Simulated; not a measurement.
# V3B4, r2SCAN: a self-consistent calculation at fixed positions

Program: an electronic-structure code (development build), plane waves with its own PAW datasets. The cell is a slab in vacuum. It was generated, and needn't be a real material.

## Input

Lengths are in Å, energies in eV and positions fractional. Keys for the starting density, mixing and convergence are left out.

```yaml
crystal:
  lattice:
    - [2.988349, 0.0, 0.0]
    - [0.19227, 3.030518, 0.0]
    - [0.0, 0.0, 21.97438015]
  atoms:
    - { symbol: V, position: [0.740231, 0.276013, 0.50182548] }
    - { symbol: V, position: [0.228926, 0.262705, 0.6131859] }
    - { symbol: V, position: [0.229273, 0.246037, 0.3868141] }
    - { symbol: B, position: [0.266523, 0.744994, 0.54010954] }
    - { symbol: B, position: [0.259039, 0.742381, 0.46400409] }
    - { symbol: B, position: [0.714205, 0.789962, 0.42312163] }
    - { symbol: B, position: [0.731568, 0.769904, 0.58691817] }
kpoints:
  mp_grid: { grid: [6, 6, 1], shift: [0.0, 0.0, 0.0] }
magnetization:
  spin_polarized: false
scf:
  occupations: { method: fermi_dirac }
  lower_state_search: "off"
hamiltonian:
  pseudopotentials: { kind: paw }
  xc: r2scan
efield:
  axis: 3
  dipole_correction: true
  amplitude: -0.126
basis:
  ecutwfc: 500
```

## Result

- Free energy: -9378.5253 eV per cell, -1339.7893 eV per atom (its zero depends on the PAW datasets)
- Energy extrapolated to zero smearing: -9378.4096 eV per cell
- Valence electrons: 51
- k-points at the start of the run: 20
- Spin: not polarised

Electrons near each atom are the smooth valence density's integral over a sphere (radii in Å: V 1.40, B 1.15). The spheres may overlap, only waves up to 11 Å⁻¹ are summed, and the values aren't ionic charges.

| Atom | Electrons |
|---|---|
| V 1 | 12.91 |
| V 2 | 12.52 |
| V 3 | 12.31 |
| B 4 | 3.57 |
| B 5 | 3.63 |
| B 6 | 3.35 |
| B 7 | 3.27 |

Long-wave Fourier components of the smooth valence density, as the integral over the cell of the density times exp(-iG·r), in electrons:

| h k l | d, Å | Re | Im |
|---|---|---|---|
| 0 0 1 | 21.974 | -43.3 | 0.40 |
| 0 0 2 | 10.987 | 24.2 | -0.62 |
| 0 0 3 | 7.325 | -3.40 | 0.58 |
| 0 0 4 | 5.494 | -9.67 | -0.36 |
| 0 0 5 | 4.395 | 10.8 | 0.10 |
| 0 0 6 | 3.662 | -2.16 | 0.03 |
| 0 0 7 | 3.139 | -9.91 | 0.05 |
| 0 1 0 | 3.030 | -1.39 | -19.1 |
| 0 1 1 | 3.002 | 1.31 | 14.9 |
| 0 1 -1 | 3.002 | 1.39 | 16.2 |
| 1 0 0 | 2.982 | 0.85 | -7.93 |
| 1 0 1 | 2.955 | -0.57 | 4.41 |
| 1 0 -1 | 2.955 | -0.28 | 4.28 |
| 0 1 2 | 2.921 | -1.27 | -5.92 |

This state isn't known to be the ground state.
